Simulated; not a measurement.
# OsK2Br6, r2SCAN: a self-consistent calculation at fixed positions

Program: an electronic-structure code (development build), plane waves with its own PAW datasets. The cell is a known structure type with other elements put in, at an estimated volume. It was generated, and needn't be a real material.

## Input

Lengths are in Å, energies in eV and positions fractional. Keys for the starting density, mixing and convergence are left out.

```yaml
crystal:
  lattice:
    - [0.0, 5.201807, 5.201807]
    - [5.201807, 0.0, 5.201807]
    - [5.201807, 5.201807, 0.0]
  atoms:
    - { symbol: Os, position: [0.0, 0.0, 0.0] }
    - { symbol: K, position: [0.25, 0.25, 0.25] }
    - { symbol: K, position: [0.75, 0.75, 0.75] }
    - { symbol: Br, position: [0.76, 0.24, 0.24] }
    - { symbol: Br, position: [0.24, 0.76, 0.24] }
    - { symbol: Br, position: [0.24, 0.76, 0.76] }
    - { symbol: Br, position: [0.76, 0.24, 0.76] }
    - { symbol: Br, position: [0.24, 0.24, 0.76] }
    - { symbol: Br, position: [0.76, 0.76, 0.24] }
kpoints:
  mp_grid: { grid: [3, 3, 3], shift: [0.0, 0.0, 0.0] }
magnetization:
  spin_polarized: false
scf:
  occupations: { method: fermi_dirac }
  lower_state_search: "off"
hamiltonian:
  pseudopotentials: { kind: paw }
  xc: r2scan
basis:
  ecutwfc: 500
```

## Result

- Free energy: -31248.9500 eV per cell, -3472.1056 eV per atom (its zero depends on the PAW datasets)
- Energy extrapolated to zero smearing: -31248.8148 eV per cell
- Valence electrons: 76
- k-points at the start of the run: 4
- Spin: not polarised

Electrons near each atom are the smooth valence density's integral over a sphere (radii in Å: Os 1.40, K 1.40, Br 1.40). The spheres may overlap, only waves up to 11 Å⁻¹ are summed, and the values aren't ionic charges.

| Atom | Electrons |
|---|---|
| Os 1 | 14.71 |
| K 2 | 7.78 |
| K 3 | 7.78 |
| Br 4 | 6.12 |
| Br 5 | 6.12 |
| Br 6 | 6.12 |
| Br 7 | 6.12 |
| Br 8 | 6.12 |
| Br 9 | 6.12 |

Long-wave Fourier components of the smooth valence density, as its integral over the cell times exp(-iG·r), in electrons:

| h k l | d, Å | Re | Im |
|---|---|---|---|
| 0 0 1 | 6.006 | 15.7 | 0.00 |
| 0 1 0 | 6.006 | 15.7 | 0.00 |
| 1 0 0 | 6.006 | 15.7 | 0.00 |
| 1 1 1 | 6.006 | 15.7 | 0.00 |
| 0 1 1 | 5.202 | 9.39 | 0.00 |
| 1 0 1 | 5.202 | 9.39 | 0.00 |
| 1 1 0 | 5.202 | 9.39 | 0.00 |
| 0 1 -1 | 3.678 | 14.6 | 0.00 |
| 1 0 -1 | 3.678 | 14.6 | 0.00 |
| 1 1 2 | 3.678 | 14.6 | 0.00 |
| 1 2 1 | 3.678 | 14.6 | 0.00 |
| 1 -1 0 | 3.678 | 14.6 | 0.00 |
| 2 1 1 | 3.678 | 14.6 | 0.00 |
| 0 1 2 | 3.137 | 9.02 | 0.00 |

This state isn't known to be the ground state.
